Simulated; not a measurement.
# TlCs2F6MoO, a composed functional: a self-consistent calculation at fixed positions

Program: an electronic-structure code (development build), plane waves with its own PAW datasets. The cell is a crystal's, with a point defect. It was generated, and needn't be a real material.

## Input

Lengths are in Å, energies in eV and positions fractional. Keys for the starting density, mixing and convergence are left out.

```yaml
crystal:
  lattice:
    - [0.019711, 5.038325, 4.785949]
    - [4.428816, 0.345866, 4.459794]
    - [4.681377, 4.964731, 0.093305]
  atoms:
    - { symbol: Tl, position: [0.498917, 0.496436, 0.494464] }
    - { symbol: Cs, position: [0.245376, 0.256627, 0.244941] }
    - { symbol: Cs, position: [0.760928, 0.732011, 0.750104] }
    - { symbol: F, position: [0.783171, 0.225839, 0.205681] }
    - { symbol: F, position: [0.214098, 0.785188, 0.216953] }
    - { symbol: F, position: [0.219948, 0.787426, 0.785909] }
    - { symbol: F, position: [0.780717, 0.21373, 0.786098] }
    - { symbol: F, position: [0.198686, 0.225943, 0.780958] }
    - { symbol: F, position: [0.786502, 0.787227, 0.207075] }
    - { symbol: Mo, position: [0.005138, 0.983132, 0.007014] }
    - { symbol: O, position: [0.768637, 0.608825, 0.40682] }
kpoints:
  mp_grid: { grid: [3, 4, 4], shift: [0.0, 0.0, 0.0] }
magnetization:
  spin_polarized: false
scf:
  occupations: { method: fermi_dirac }
  lower_state_search: "off"
hamiltonian:
  pseudopotentials: { kind: paw }
  xc: { exchange: r2scan, correlation: pbe }
basis:
  ecutwfc: 500
```

## Result

- Free energy: -33220.3461 eV per cell, -3020.0315 eV per atom (its zero depends on the PAW datasets)
- Energy extrapolated to zero smearing: -33220.2204 eV per cell
- Valence electrons: 93
- k-points at the start of the run: 26
- Spin: not polarised

Electrons near each atom are the smooth valence density's integral over a sphere (radii in Å: Tl 1.40, Cs 1.40, F 0.96, Mo 1.40, O 0.95). The spheres may overlap, only waves up to 11 Å⁻¹ are summed, and the values aren't ionic charges.

| Atom | Electrons |
|---|---|
| Tl 1 | 11.42 |
| Cs 2 | 6.71 |
| Cs 3 | 6.71 |
| F 4 | 6.77 |
| F 5 | 6.76 |
| F 6 | 6.79 |
| F 7 | 6.74 |
| F 8 | 6.77 |
| F 9 | 7.31 |
| Mo 10 | 13.22 |
| O 11 | 6.32 |

Long-wave Fourier components of the smooth valence density, as its integral over the cell times exp(-iG·r), in electrons:

| h k l | d, Å | Re | Im |
|---|---|---|---|
| 1 1 1 | 5.518 | 11.1 | 4.79 |
| 1 0 0 | 5.504 | 11.0 | 4.93 |
| 0 0 1 | 5.395 | 5.45 | -3.40 |
| 0 1 0 | 5.010 | 3.39 | 3.78 |
| 1 0 1 | 4.807 | 25.3 | -3.88 |
| 1 1 0 | 4.558 | 19.8 | -3.29 |
| 0 1 1 | 4.535 | 28.5 | 0.16 |
| 2 1 1 | 3.470 | 10.7 | 0.64 |
| 1 1 2 | 3.405 | 16.0 | -2.46 |
| 1 0 -1 | 3.307 | 11.6 | -3.36 |
| 1 -1 0 | 3.202 | 14.8 | -4.88 |
| 0 1 -1 | 3.166 | 14.3 | -3.30 |
| 1 2 1 | 3.130 | 9.11 | 0.15 |
| 2 1 2 | 2.983 | 5.02 | -0.18 |

This state isn't known to be the ground state.
